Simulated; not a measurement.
# Sc3FPt6In4, PBE: a self-consistent calculation at fixed positions

Program: an electronic-structure code (development build), plane waves with its own PAW datasets. The cell is a crystal's, with a point defect. It was generated, and needn't be a real material.

## Input

Lengths are in Å, energies in eV and positions fractional. Keys for the starting density, mixing and convergence are left out.

```yaml
crystal:
  lattice:
    - [6.576614, -0.008325, -0.017501]
    - [-0.011382, 8.895804, -0.023016]
    - [-0.011116, -0.010692, 4.226751]
  atoms:
    - { symbol: Sc, position: [0.389739, 0.164741, 0.020732] }
    - { symbol: Sc, position: [0.609324, 0.83487, 0.988749] }
    - { symbol: Sc, position: [0.8894, 0.326133, 0.999502] }
    - { symbol: F, position: [0.111083, 0.6637, 0.98331] }
    - { symbol: Pt, position: [0.191787, 0.418421, 0.517376] }
    - { symbol: Pt, position: [0.816287, 0.583009, 0.508583] }
    - { symbol: Pt, position: [0.685806, 0.083719, 0.499223] }
    - { symbol: Pt, position: [0.307876, 0.91088, 0.492211] }
    - { symbol: Pt, position: [0.005479, 0.001938, 0.003242] }
    - { symbol: Pt, position: [0.505485, 0.50449, 0.008371] }
    - { symbol: In, position: [0.077417, 0.150074, 0.498597] }
    - { symbol: In, position: [0.925608, 0.845838, 0.500409] }
    - { symbol: In, position: [0.561683, 0.353084, 0.519705] }
    - { symbol: In, position: [0.428495, 0.651803, 0.509252] }
kpoints:
  mp_grid: { grid: [3, 2, 4], shift: [0.0, 0.5, 0.0] }
magnetization:
  spin_polarized: false
scf:
  occupations: { method: fermi_dirac }
  lower_state_search: "off"
hamiltonian:
  pseudopotentials: { kind: paw }
  xc: pbe
basis:
  ecutwfc: 420
```

## Result

- Free energy: -104747.5916 eV per cell, -7481.9708 eV per atom (its zero depends on the PAW datasets)
- Energy extrapolated to zero smearing: -104747.4607 eV per cell
- Valence electrons: 200
- k-points at the start of the run: 12
- Spin: not polarised

Electrons near each atom are the smooth valence density's integral over a sphere (radii in Å: Sc 1.40, F 0.96, Pt 1.40, In 1.40). The spheres may overlap, only waves up to 11 Å⁻¹ are summed, and the values aren't ionic charges.

| Atom | Electrons |
|---|---|
| Sc 1 | 9.51 |
| Sc 2 | 9.48 |
| Sc 3 | 9.45 |
| F 4 | 6.56 |
| Pt 5 | 17.11 |
| Pt 6 | 17.05 |
| Pt 7 | 17.10 |
| Pt 8 | 17.15 |
| Pt 9 | 17.23 |
| Pt 10 | 17.24 |
| In 11 | 12.14 |
| In 12 | 12.01 |
| In 13 | 12.17 |
| In 14 | 12.07 |

Long-wave Fourier components of the smooth valence density, as its integral over the cell times exp(-iG·r), in electrons:

| h k l | d, Å | Re | Im |
|---|---|---|---|
| 0 1 0 | 8.896 | 1.35 | -1.80 |
| 1 0 0 | 6.577 | -2.55 | 0.32 |
| 1 -1 0 | 5.295 | 21.5 | 0.48 |
| 1 1 0 | 5.282 | 18.8 | -2.70 |
| 0 2 0 | 4.448 | 27.9 | 0.22 |
| 0 0 1 | 4.227 | -35.8 | 2.37 |
| 0 1 -1 | 3.825 | 2.26 | 1.60 |
| 0 1 1 | 3.810 | 0.72 | -5.59 |
| 1 -2 0 | 3.689 | -11.3 | -0.42 |
| 1 2 0 | 3.680 | 11.6 | -0.17 |
| 1 0 -1 | 3.564 | 0.00 | 1.00 |
| 1 0 1 | 3.547 | -1.25 | 2.41 |
| 1 1 -1 | 3.312 | 13.3 | -2.36 |
| 1 -1 -1 | 3.305 | 13.5 | 1.14 |

This state isn't known to be the ground state.
